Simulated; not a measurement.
# Rb2F2, r2SCAN: a self-consistent calculation at fixed positions

Program: an electronic-structure code (development build), plane waves with its own PAW datasets. The cell is strained, with displaced atoms. It was generated, and needn't be a real material.

## Input

Lengths are in Å, energies in eV and positions fractional. Keys for the starting density, mixing and convergence are left out.

```yaml
crystal:
  lattice:
    - [-2.860378, -0.068642, 2.826377]
    - [2.764244, -0.023503, 2.730243]
    - [0.045139, 5.329754, -0.092146]
  atoms:
    - { symbol: Rb, position: [0.003143, 0.017702, 0.000725] }
    - { symbol: Rb, position: [0.439348, 0.50311, 0.54512] }
    - { symbol: F, position: [0.008193, 0.01305, 0.482118] }
    - { symbol: F, position: [0.583217, 0.530297, 0.012827] }
kpoints:
  mp_grid: { grid: [5, 5, 4], shift: [0.5, 0.5, 0.0] }
magnetization:
  spin_polarized: false
scf:
  occupations: { method: fermi_dirac }
  lower_state_search: "off"
hamiltonian:
  pseudopotentials: { kind: paw }
  xc: r2scan
basis:
  ecutwfc: 500
```

## Result

- Free energy: -8180.8166 eV per cell, -2045.2042 eV per atom (its zero depends on the PAW datasets)
- Energy extrapolated to zero smearing: -8180.8166 eV per cell
- Valence electrons: 32
- k-points at the start of the run: 51
- Spin: not polarised

Electrons near each atom are the smooth valence density's integral over a sphere (radii in Å: Rb 1.40, F 0.96). The spheres may overlap, only waves up to 11 Å⁻¹ are summed, and the values aren't ionic charges.

| Atom | Electrons |
|---|---|
| Rb 1 | 7.53 |
| Rb 2 | 7.52 |
| F 3 | 6.73 |
| F 4 | 6.73 |

Long-wave Fourier components of the smooth valence density, as the integral over the cell of the density times exp(-iG·r), in electrons:

| h k l | d, Å | Re | Im |
|---|---|---|---|
| 0 0 1 | 5.327 | 0.29 | 0.55 |
| 1 0 0 | 4.019 | 1.25 | 0.63 |
| 0 1 0 | 3.885 | 0.06 | 0.17 |
| 1 0 -1 | 3.264 | -2.78 | 6.22 |
| 0 1 -1 | 3.158 | -2.63 | 2.41 |
| 1 0 1 | 3.155 | -1.58 | 3.24 |
| 0 1 1 | 3.120 | -2.66 | -0.46 |
| 1 -1 0 | 2.811 | 17.9 | 0.24 |
| 1 1 0 | 2.776 | 16.7 | -3.41 |
| 0 0 2 | 2.663 | 16.8 | -1.59 |
| 1 -1 -1 | 2.502 | 0.56 | -2.57 |
| 1 1 -1 | 2.496 | -0.21 | -4.06 |
| 1 -1 1 | 2.470 | -0.35 | -2.75 |
| 1 1 1 | 2.429 | -1.46 | -3.98 |

This state isn't known to be the ground state.
